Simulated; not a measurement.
# Be6O5Pb, a composed functional: a self-consistent calculation at fixed positions

Program: an electronic-structure code (development build), plane waves with its own PAW datasets. The cell is a known structure type with other elements put in, at an estimated volume. It was generated, and needn't be a real material.

## Input

Lengths are in Å, energies in eV and positions fractional. Keys for the starting density, mixing and convergence are left out.

```yaml
crystal:
  lattice:
    - [0.0, 0.0, 4.613556]
    - [3.206193, -3.206193, 2.306778]
    - [3.206193, 3.206193, -2.306778]
  atoms:
    - { symbol: Be, position: [0.283, 0.0, 0.586] }
    - { symbol: Be, position: [0.283, 0.414, 0.0] }
    - { symbol: Be, position: [0.697, 0.0, 0.414] }
    - { symbol: Be, position: [0.697, 0.586, 0.0] }
    - { symbol: O, position: [0.0, 0.272, 0.272] }
    - { symbol: O, position: [0.272, 0.728, 0.272] }
    - { symbol: O, position: [0.0, 0.728, 0.728] }
    - { symbol: O, position: [0.728, 0.272, 0.728] }
    - { symbol: O, position: [0.45, 0.0, 0.0] }
    - { symbol: Be, position: [0.75, 0.5, 0.5] }
    - { symbol: Be, position: [0.25, 0.5, 0.5] }
    - { symbol: Pb, position: [0.06, 0.0, 0.0] }
kpoints:
  mp_grid: { grid: [5, 4, 4], shift: [0.0, 0.5, 0.5] }
magnetization:
  spin_polarized: false
scf:
  occupations: { method: fermi_dirac, width: 0.0869 }
  lower_state_search: "off"
hamiltonian:
  pseudopotentials: { kind: paw }
  xc: { exchange: rpw86, correlation: none }
basis:
  ecutwfc: 420
```

## Result

- Free energy: -15201.1462 eV per cell, -1266.7622 eV per atom (its zero depends on the PAW datasets)
- Energy extrapolated to zero smearing: -15201.1030 eV per cell
- Valence electrons: 56
- k-points at the start of the run: 26
- Spin: not polarised

Electrons near each atom are the smooth valence density's integral over a sphere (radii in Å: Be 1.31, O 0.95, Pb 1.40). The spheres may overlap, only waves up to 11 Å⁻¹ are summed, and the values aren't ionic charges.

| Atom | Electrons |
|---|---|
| Be 1 | 2.45 |
| Be 2 | 2.45 |
| Be 3 | 2.45 |
| Be 4 | 2.45 |
| O 5 | 6.01 |
| O 6 | 6.01 |
| O 7 | 6.01 |
| O 8 | 6.01 |
| O 9 | 5.96 |
| Be 10 | 2.61 |
| Be 11 | 2.61 |
| Pb 12 | 14.97 |

Long-wave Fourier components of the smooth valence density, as its integral over the cell times exp(-iG·r), in electrons:

| h k l | d, Å | Re | Im |
|---|---|---|---|
| 0 0 1 | 4.534 | 10.6 | 0.00 |
| 0 1 0 | 4.534 | 10.6 | 0.00 |
| 1 0 0 | 3.745 | 11.2 | -4.88 |
| 1 0 -1 | 3.745 | 11.2 | -4.88 |
| 1 1 0 | 3.745 | 11.2 | -4.88 |
| 1 1 -1 | 3.745 | 11.2 | -4.88 |
| 0 1 1 | 3.206 | 11.6 | 0.00 |
| 0 1 -1 | 3.206 | 11.6 | 0.00 |
| 1 0 1 | 2.436 | -6.35 | -3.33 |
| 1 0 -2 | 2.436 | -6.35 | -3.33 |
| 1 1 1 | 2.436 | -6.36 | -3.33 |
| 1 1 -2 | 2.436 | -6.36 | -3.33 |
| 1 2 0 | 2.436 | -6.35 | -3.33 |
| 1 2 -1 | 2.436 | -6.36 | -3.33 |

This state isn't known to be the ground state.
